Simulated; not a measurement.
# Au2Bi6, LDA with spin-orbit coupling: a self-consistent calculation at fixed positions

Program: an electronic-structure code (development build), plane waves with its own PAW datasets. The cell is a known structure type with other elements put in, at an estimated volume. It was generated, and needn't be a real material.

## Input

Lengths are in Å, energies in eV and positions fractional. Keys for the starting density, mixing and convergence are left out.

```yaml
crystal:
  lattice:
    - [3.824446, 0.0, 0.0]
    - [1.912223, -6.162123, 0.0]
    - [0.0, 0.0, -9.604786]
  atoms:
    - { symbol: Au, position: [0.744, 0.512, 0.75] }
    - { symbol: Au, position: [0.256, 0.488, 0.25] }
    - { symbol: Bi, position: [0.4262, 0.1476, 0.75] }
    - { symbol: Bi, position: [0.5738, 0.8524, 0.25] }
    - { symbol: Bi, position: [0.1345, 0.731, 0.938] }
    - { symbol: Bi, position: [0.8655, 0.269, 0.438] }
    - { symbol: Bi, position: [0.8655, 0.269, 0.062] }
    - { symbol: Bi, position: [0.1345, 0.731, 0.562] }
kpoints:
  mp_grid: { grid: [5, 3, 2], shift: [0.5, 0.0, 0.5] }
magnetization:
  noncollinear: true
  spin_orbit: true
scf:
  occupations: { method: fermi_dirac, width: 0.0227 }
hamiltonian:
  pseudopotentials: { kind: paw_fr }
  xc: lda
basis:
  ecutwfc: 420
```

## Result

- Free energy: -98555.8715 eV per cell, -12319.4839 eV per atom (its zero depends on the PAW datasets)
- Energy extrapolated to zero smearing: -98555.8664 eV per cell
- Valence electrons: 128
- k-points at the start of the run: 8
- Spin: spinor wavefunctions, with every site's spin moment under 0.01 μB

Electrons near each atom are the smooth valence density's integral over a sphere (radii in Å: Au 1.40, Bi 1.40). The spheres may overlap, only waves up to 11 Å⁻¹ are summed, and the values aren't ionic charges.

| Atom | Electrons |
|---|---|
| Au 1 | 17.85 |
| Au 2 | 17.85 |
| Bi 3 | 12.82 |
| Bi 4 | 12.82 |
| Bi 5 | 12.80 |
| Bi 6 | 12.80 |
| Bi 7 | 12.80 |
| Bi 8 | 12.80 |

Long-wave Fourier components of the smooth valence density, as its integral over the cell times exp(-iG·r), in electrons:

| h k l | d, Å | Re | Im |
|---|---|---|---|
| 0 1 0 | 6.162 | -24.4 | 0.00 |
| 0 1 1 | 5.186 | -1.31 | 0.00 |
| 0 1 -1 | 5.186 | 1.31 | 0.00 |
| 0 0 2 | 4.802 | -21.6 | 0.00 |
| 0 1 2 | 3.788 | 12.7 | 0.00 |
| 0 1 -2 | 3.788 | 12.7 | 0.00 |
| 1 0 0 | 3.653 | 7.14 | 0.00 |
| 1 1 0 | 3.653 | 7.14 | 0.00 |
| 1 0 1 | 3.414 | -7.76 | 0.00 |
| 1 0 -1 | 3.414 | 7.76 | 0.00 |
| 1 1 1 | 3.414 | 7.76 | 0.00 |
| 1 1 -1 | 3.414 | -7.76 | 0.00 |
| 0 2 0 | 3.081 | -12.4 | 0.00 |
| 0 2 1 | 2.934 | 21.0 | 0.00 |

This state isn't known to be the ground state.
